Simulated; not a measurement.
# O8Be6Sr2, a composed functional: a self-consistent calculation at fixed positions

Program: an electronic-structure code (development build), plane waves with its own PAW datasets. The cell is strained, with displaced atoms. It was generated, and needn't be a real material.

## Input

Lengths are in Å, energies in eV and positions fractional. Keys for the starting density, mixing and convergence are left out.

```yaml
crystal:
  lattice:
    - [4.650522, -0.004161, 0.026156]
    - [-2.328864, 3.964714, 0.000361]
    - [0.05082, 0.030151, 9.027829]
  atoms:
    - { symbol: O, position: [0.664854, 0.339907, 0.250921] }
    - { symbol: O, position: [0.323865, 0.656563, 0.744751] }
    - { symbol: Be, position: [0.025332, 0.036079, 0.001837] }
    - { symbol: Be, position: [0.022618, 0.025795, 0.505276] }
    - { symbol: O, position: [0.636185, 0.979837, 0.001345] }
    - { symbol: O, position: [0.341997, 0.329212, 0.506981] }
    - { symbol: O, position: [0.015467, 0.656985, 0.012679] }
    - { symbol: O, position: [0.686653, 0.000395, 0.497768] }
    - { symbol: O, position: [0.369888, 0.306033, 0.002475] }
    - { symbol: O, position: [0.043205, 0.657352, 0.492567] }
    - { symbol: Sr, position: [0.322641, 0.646671, 0.253132] }
    - { symbol: Sr, position: [0.673367, 0.334033, 0.754869] }
    - { symbol: Be, position: [0.349055, 0.666542, 0.561437] }
    - { symbol: Be, position: [0.343412, 0.673101, 0.917054] }
    - { symbol: Be, position: [0.690431, 0.32879, 0.073075] }
    - { symbol: Be, position: [0.658578, 0.30714, 0.43539] }
kpoints:
  mp_grid: { grid: [5, 5, 2], shift: [0.5, 0.5, 0.5] }
magnetization:
  spin_polarized: false
scf:
  occupations: { method: gaussian, width: 0.0874 }
  lower_state_search: "off"
hamiltonian:
  pseudopotentials: { kind: paw }
  xc: { exchange: r2scan, correlation: pbe }
basis:
  ecutwfc: 500
```

## Result

- Free energy: -12243.9090 eV per cell, -765.2443 eV per atom (its zero depends on the PAW datasets)
- Energy extrapolated to zero smearing: -12243.9090 eV per cell
- Valence electrons: 80
- k-points at the start of the run: 25
- Spin: not polarised

Electrons near each atom are the smooth valence density's integral over a sphere (radii in Å: O 0.95, Be 1.31, Sr 1.40). The spheres may overlap, only waves up to 11 Å⁻¹ are summed, and the values aren't ionic charges.

| Atom | Electrons |
|---|---|
| O 1 | 5.82 |
| O 2 | 5.84 |
| Be 3 | 4.10 |
| Be 4 | 4.81 |
| O 5 | 5.91 |
| O 6 | 6.00 |
| O 7 | 5.89 |
| O 8 | 5.97 |
| O 9 | 5.95 |
| O 10 | 5.89 |
| Sr 11 | 8.06 |
| Sr 12 | 8.04 |
| Be 13 | 4.98 |
| Be 14 | 4.25 |
| Be 15 | 5.08 |
| Be 16 | 4.22 |

Long-wave Fourier components of the smooth valence density, as the integral over the cell of the density times exp(-iG·r), in electrons:

| h k l | d, Å | Re | Im |
|---|---|---|---|
| 0 0 1 | 9.027 | -0.24 | -0.68 |
| 0 0 2 | 4.514 | 13.1 | -0.57 |
| 1 -1 0 | 4.014 | -13.6 | -0.43 |
| 1 0 0 | 4.008 | -12.6 | -1.79 |
| 0 1 0 | 3.963 | -12.3 | -0.95 |
| 1 0 1 | 3.681 | -1.65 | 0.51 |
| 1 -1 1 | 3.676 | -1.19 | -3.01 |
| 1 -1 -1 | 3.659 | 0.05 | -3.10 |
| 1 0 -1 | 3.645 | -1.86 | 1.55 |
| 0 1 1 | 3.637 | 1.03 | 0.57 |
| 0 1 -1 | 3.619 | 0.31 | -0.66 |
| 1 0 2 | 3.017 | 6.87 | -1.27 |
| 0 0 3 | 3.009 | 0.07 | -1.53 |
| 1 -1 2 | 3.009 | 7.45 | -1.25 |

This state isn't known to be the ground state.
